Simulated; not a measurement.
# IrO6Ba2Sr, a composed functional: a self-consistent calculation at fixed positions

Program: an electronic-structure code (development build), plane waves with its own PAW datasets. The cell is strained, with displaced atoms. It was generated, and needn't be a real material.

## Input

Lengths are in Å, energies in eV and positions fractional. Keys for the starting density, mixing and convergence are left out.

```yaml
crystal:
  lattice:
    - [5.969693, 0.100082, 0.040908]
    - [3.028519, 5.243603, 0.014205]
    - [3.003778, 1.758253, 4.826359]
  atoms:
    - { symbol: Ir, position: [0.508623, 0.511455, 0.503042] }
    - { symbol: O, position: [0.724909, 0.708788, 0.272733] }
    - { symbol: O, position: [0.206093, 0.770361, 0.727695] }
    - { symbol: O, position: [0.687701, 0.288572, 0.74938] }
    - { symbol: O, position: [0.281978, 0.302901, 0.705272] }
    - { symbol: O, position: [0.241877, 0.749818, 0.328054] }
    - { symbol: O, position: [0.738653, 0.278554, 0.225583] }
    - { symbol: Ba, position: [0.215108, 0.226861, 0.263989] }
    - { symbol: Ba, position: [0.702774, 0.753613, 0.756303] }
    - { symbol: Sr, position: [0.949619, 0.001886, 0.006173] }
kpoints:
  mp_grid: { grid: [4, 4, 4], shift: [0.0, 0.0, 0.0] }
magnetization:
  spin_polarized: false
scf:
  occupations: { method: tetrahedron }
  lower_state_search: "off"
hamiltonian:
  pseudopotentials: { kind: paw }
  xc: { exchange: pbe, correlation: pbe }
basis:
  ecutwfc: 420
```

## Result

- Free energy: -30785.6948 eV per cell, -3078.5695 eV per atom (its zero depends on the PAW datasets)
- Valence electrons: 83
- k-points at the start of the run: 36
- Spin: not polarised

Electrons near each atom are the smooth valence density's integral over a sphere (radii in Å: Ir 1.40, O 0.95, Ba 1.40, Sr 1.40). The spheres may overlap, only waves up to 11 Å⁻¹ are summed, and the values aren't ionic charges.

| Atom | Electrons |
|---|---|
| Ir 1 | 17.47 |
| O 2 | 5.86 |
| O 3 | 5.66 |
| O 4 | 5.82 |
| O 5 | 5.71 |
| O 6 | 5.71 |
| O 7 | 5.64 |
| Ba 8 | 7.39 |
| Ba 9 | 7.36 |
| Sr 10 | 8.62 |

Long-wave Fourier components of the smooth valence density, as its integral over the cell times exp(-iG·r), in electrons:

| h k l | d, Å | Re | Im |
|---|---|---|---|
| 1 1 1 | 4.924 | -13.9 | 3.86 |
| 0 1 0 | 4.895 | -9.84 | 1.22 |
| 1 0 0 | 4.810 | -9.52 | 2.54 |
| 0 0 1 | 4.808 | -11.2 | 0.48 |
| 1 1 0 | 4.227 | 19.8 | -1.26 |
| 0 1 1 | 4.201 | 17.4 | -4.73 |
| 1 0 1 | 4.194 | 18.7 | 2.79 |
| 1 2 1 | 3.028 | 12.6 | -0.96 |
| 2 1 1 | 2.984 | 11.4 | 6.40 |
| 1 1 2 | 2.974 | 13.9 | 1.65 |
| 0 1 -1 | 2.970 | 13.3 | -2.41 |
| 1 -1 0 | 2.962 | 12.8 | -2.71 |
| 1 0 -1 | 2.934 | 10.9 | 7.84 |
| 2 2 1 | 2.572 | -3.62 | 4.00 |

This state isn't known to be the ground state.
